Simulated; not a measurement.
# Pt6Ba2F2, PBE: a self-consistent calculation at fixed positions

Program: an electronic-structure code (development build), plane waves with its own PAW datasets. The cell is a slab in vacuum. It was generated, and needn't be a real material.

## Input

Lengths are in Å, energies in eV and positions fractional. Keys for the starting density, mixing and convergence are left out.

```yaml
crystal:
  lattice:
    - [5.413422, 0.0, 0.0]
    - [-0.011565, 5.726101, 0.0]
    - [0.0, 0.0, 21.55079178]
  atoms:
    - { symbol: Pt, position: [0.161705, 0.054777, 0.46726627] }
    - { symbol: Pt, position: [0.875766, 0.454781, 0.60558294] }
    - { symbol: Pt, position: [0.507401, 0.26673, 0.39939565] }
    - { symbol: Pt, position: [0.501276, 0.223339, 0.53859493] }
    - { symbol: Pt, position: [0.496986, 0.715647, 0.53180971] }
    - { symbol: Pt, position: [0.470521, 0.760776, 0.39441706] }
    - { symbol: Ba, position: [0.014256, 0.995182, 0.59676342] }
    - { symbol: Ba, position: [0.00954, 0.499304, 0.45171033] }
    - { symbol: F, position: [0.742989, 0.023798, 0.45748726] }
    - { symbol: F, position: [0.288079, 0.48683, 0.59437429] }
kpoints:
  mp_grid: { grid: [4, 3, 1], shift: [0.5, 0.5, 0.0] }
magnetization:
  spin_polarized: false
scf:
  occupations: { method: fermi_dirac }
  lower_state_search: "off"
hamiltonian:
  pseudopotentials: { kind: paw }
  xc: pbe
efield:
  axis: 3
  dipole_correction: true
  amplitude: -0.16
basis:
  ecutwfc: 420
```

## Result

- Free energy: -88648.0335 eV per cell, -8864.8033 eV per atom (its zero depends on the PAW datasets)
- Energy extrapolated to zero smearing: -88647.8270 eV per cell
- Valence electrons: 142
- k-points at the start of the run: 6
- Spin: not polarised

Electrons near each atom are the smooth valence density's integral over a sphere (radii in Å: Pt 1.40, Ba 1.40, F 0.96). The spheres may overlap, only waves up to 11 Å⁻¹ are summed, and the values aren't ionic charges.

| Atom | Electrons |
|---|---|
| Pt 1 | 17.05 |
| Pt 2 | 16.88 |
| Pt 3 | 16.77 |
| Pt 4 | 16.85 |
| Pt 5 | 16.75 |
| Pt 6 | 16.69 |
| Ba 7 | 7.49 |
| Ba 8 | 7.48 |
| F 9 | 6.63 |
| F 10 | 6.64 |

Long-wave Fourier components of the smooth valence density, as its integral over the cell times exp(-iG·r), in electrons:

| h k l | d, Å | Re | Im |
|---|---|---|---|
| 0 0 1 | 21.551 | -124 | -1.63 |
| 0 0 2 | 10.775 | 79.6 | 2.33 |
| 0 0 3 | 7.184 | -26.8 | -1.55 |
| 0 1 0 | 5.726 | -1.90 | -11.1 |
| 0 1 1 | 5.534 | 1.56 | -1.20 |
| 0 1 -1 | 5.534 | -3.73 | 21.2 |
| 1 0 0 | 5.413 | -30.1 | -5.31 |
| 0 0 4 | 5.388 | -14.1 | -0.49 |
| 1 0 1 | 5.250 | 21.6 | 23.3 |
| 1 0 -1 | 5.250 | 32.0 | -11.6 |
| 0 1 2 | 5.056 | 5.05 | 11.4 |
| 0 1 -2 | 5.056 | 11.9 | -25.5 |
| 1 0 2 | 4.837 | -10.3 | -30.4 |
| 1 0 -2 | 4.837 | -26.1 | 16.6 |

This state isn't known to be the ground state.
